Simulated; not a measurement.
# H6Al2SrSe2, PBE: a self-consistent calculation at fixed positions

Program: an electronic-structure code (development build), plane waves with its own PAW datasets. The cell is a stack of two films. It was generated, and needn't be a real material.

## Input

Lengths are in Å, energies in eV and positions fractional. Keys for the starting density, mixing and convergence are left out.

```yaml
crystal:
  lattice:
    - [4.299815, 0.041866, -0.023413]
    - [-2.113648, 3.680972, 0.051822]
    - [-0.064741, 0.128084, 12.002899]
  atoms:
    - { symbol: H, position: [0.621234, 0.451285, 0.343067] }
    - { symbol: H, position: [0.284902, 0.803669, 0.265474] }
    - { symbol: Al, position: [0.62358, 0.459939, 0.077494] }
    - { symbol: Al, position: [0.289072, 0.79253, 0.107496] }
    - { symbol: Sr, position: [0.938256, 0.087409, 0.290784] }
    - { symbol: Se, position: [0.846433, 0.983241, 0.700047] }
    - { symbol: Se, position: [0.175114, 0.634377, 0.975831] }
    - { symbol: H, position: [0.84607, 0.959641, 0.479134] }
    - { symbol: H, position: [0.185504, 0.646945, 0.76532] }
    - { symbol: H, position: [0.479026, 0.262886, 0.626921] }
    - { symbol: H, position: [0.845251, 0.959768, 0.895454] }
kpoints:
  mp_grid: { grid: [5, 5, 2], shift: [0.5, 0.0, 0.0] }
magnetization:
  spin_polarized: false
scf:
  occupations: { method: fermi_dirac }
  lower_state_search: "off"
hamiltonian:
  pseudopotentials: { kind: paw }
  xc: pbe
basis:
  ecutwfc: 420
```

## Result

- Free energy: -15639.7254 eV per cell, -1421.7932 eV per atom (its zero depends on the PAW datasets)
- Energy extrapolated to zero smearing: -15639.6516 eV per cell
- Valence electrons: 54
- k-points at the start of the run: 26
- Spin: not polarised

Electrons near each atom are the smooth valence density's integral over a sphere (radii in Å: H 0.66, Al 1.40, Sr 1.40, Se 1.40). The spheres may overlap, only waves up to 11 Å⁻¹ are summed, and the values aren't ionic charges.

| Atom | Electrons |
|---|---|
| H 1 | 0.60 |
| H 2 | 0.64 |
| Al 3 | 2.24 |
| Al 4 | 4.23 |
| Sr 5 | 8.08 |
| Se 6 | 14.43 |
| Se 7 | 15.50 |
| H 8 | 0.52 |
| H 9 | 0.43 |
| H 10 | 0.41 |
| H 11 | 0.49 |

Long-wave Fourier components of the smooth valence density, as its integral over the cell times exp(-iG·r), in electrons:

| h k l | d, Å | Re | Im |
|---|---|---|---|
| 0 0 1 | 12.000 | 11.2 | 5.45 |
| 0 0 2 | 6.000 | -4.22 | -2.39 |
| 0 0 3 | 4.000 | 25.6 | 1.12 |
| 1 0 0 | 3.750 | 16.5 | 1.33 |
| 0 1 0 | 3.701 | 8.63 | 8.92 |
| 1 -1 0 | 3.686 | -0.82 | 15.6 |
| 1 0 1 | 3.580 | -3.69 | -11.3 |
| 1 0 -1 | 3.578 | 7.74 | -18.2 |
| 0 1 1 | 3.558 | -17.4 | 16.2 |
| 1 -1 -1 | 3.544 | -9.73 | -3.64 |
| 0 1 -1 | 3.515 | -8.34 | 4.25 |
| 1 -1 1 | 3.504 | -21.1 | 2.14 |
| 1 0 2 | 3.182 | 2.32 | -15.7 |
| 0 1 2 | 3.181 | -19.6 | 2.40 |

This state isn't known to be the ground state.
